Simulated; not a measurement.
# Ga2HGe2Ca2, r2SCAN: a self-consistent calculation at fixed positions

Program: an electronic-structure code (development build), plane waves with its own PAW datasets. The cell is a crystal's, with a point defect. It was generated, and needn't be a real material. It carries a charge of +1 e.

## Input

Lengths are in Å, energies in eV and positions fractional. Keys for the starting density, mixing and convergence are left out.

```yaml
crystal:
  lattice:
    - [2.13062, 3.648463, -4.82354]
    - [-2.06211, 3.678992, 0.052491]
    - [2.173938, 3.813638, 4.965987]
  atoms:
    - { symbol: Ga, position: [0.041588, 0.677692, 0.611115] }
    - { symbol: Ga, position: [0.545994, 0.663406, 0.111833] }
    - { symbol: H, position: [0.865678, 0.664003, 0.795313] }
    - { symbol: Ge, position: [0.45592, 0.337909, 0.876693] }
    - { symbol: Ge, position: [0.955842, 0.327527, 0.373753] }
    - { symbol: Ca, position: [0.002913, 0.001454, 0.005111] }
    - { symbol: Ca, position: [0.501839, 0.012676, 0.497656] }
kpoints:
  mp_grid: { grid: [3, 5, 3], shift: [0.5, 0.5, 0.5] }
magnetization:
  spin_polarized: false
scf:
  occupations: { method: fermi_dirac }
  lower_state_search: "off"
hamiltonian:
  pseudopotentials: { kind: paw }
  xc: r2scan
total_charge: 1
basis:
  ecutwfc: 500
```

## Result

- Free energy: -19856.5715 eV per cell, -2836.6531 eV per atom (its zero depends on the PAW datasets)
- Energy extrapolated to zero smearing: -19856.5449 eV per cell
- Valence electrons: 74
- k-points at the start of the run: 23
- Spin: not polarised

Electrons near each atom are the smooth valence density's integral over a sphere (radii in Å: Ga 1.40, H 0.66, Ge 1.40, Ca 1.40). The spheres may overlap, only waves up to 11 Å⁻¹ are summed, and the values aren't ionic charges.

| Atom | Electrons |
|---|---|
| Ga 1 | 12.11 |
| Ga 2 | 12.00 |
| H 3 | 0.66 |
| Ge 4 | 12.91 |
| Ge 5 | 12.94 |
| Ca 6 | 8.31 |
| Ca 7 | 8.29 |

Long-wave Fourier components of the smooth valence density, as the integral over the cell of the density times exp(-iG·r), in electrons:

| h k l | d, Å | Re | Im |
|---|---|---|---|
| 0 0 1 | 5.972 | 0.42 | 0.31 |
| 1 0 0 | 5.836 | 0.74 | 0.98 |
| 1 0 -1 | 4.893 | -25.3 | 2.00 |
| 0 1 1 | 3.906 | -2.59 | -0.12 |
| 1 1 0 | 3.837 | 0.49 | 0.54 |
| 1 1 1 | 3.703 | -7.85 | -0.90 |
| 1 0 1 | 3.701 | -9.36 | -1.92 |
| 0 1 0 | 3.624 | -7.87 | -1.04 |
| 1 0 -2 | 3.011 | -0.52 | -0.28 |
| 0 1 2 | 3.001 | 42.1 | 0.24 |
| 0 0 2 | 2.986 | 13.5 | 1.61 |
| 2 0 -1 | 2.959 | 0.80 | 0.31 |
| 1 -1 -1 | 2.925 | 11.8 | -1.16 |
| 2 0 0 | 2.918 | 42.2 | 1.00 |

This state isn't known to be the ground state.
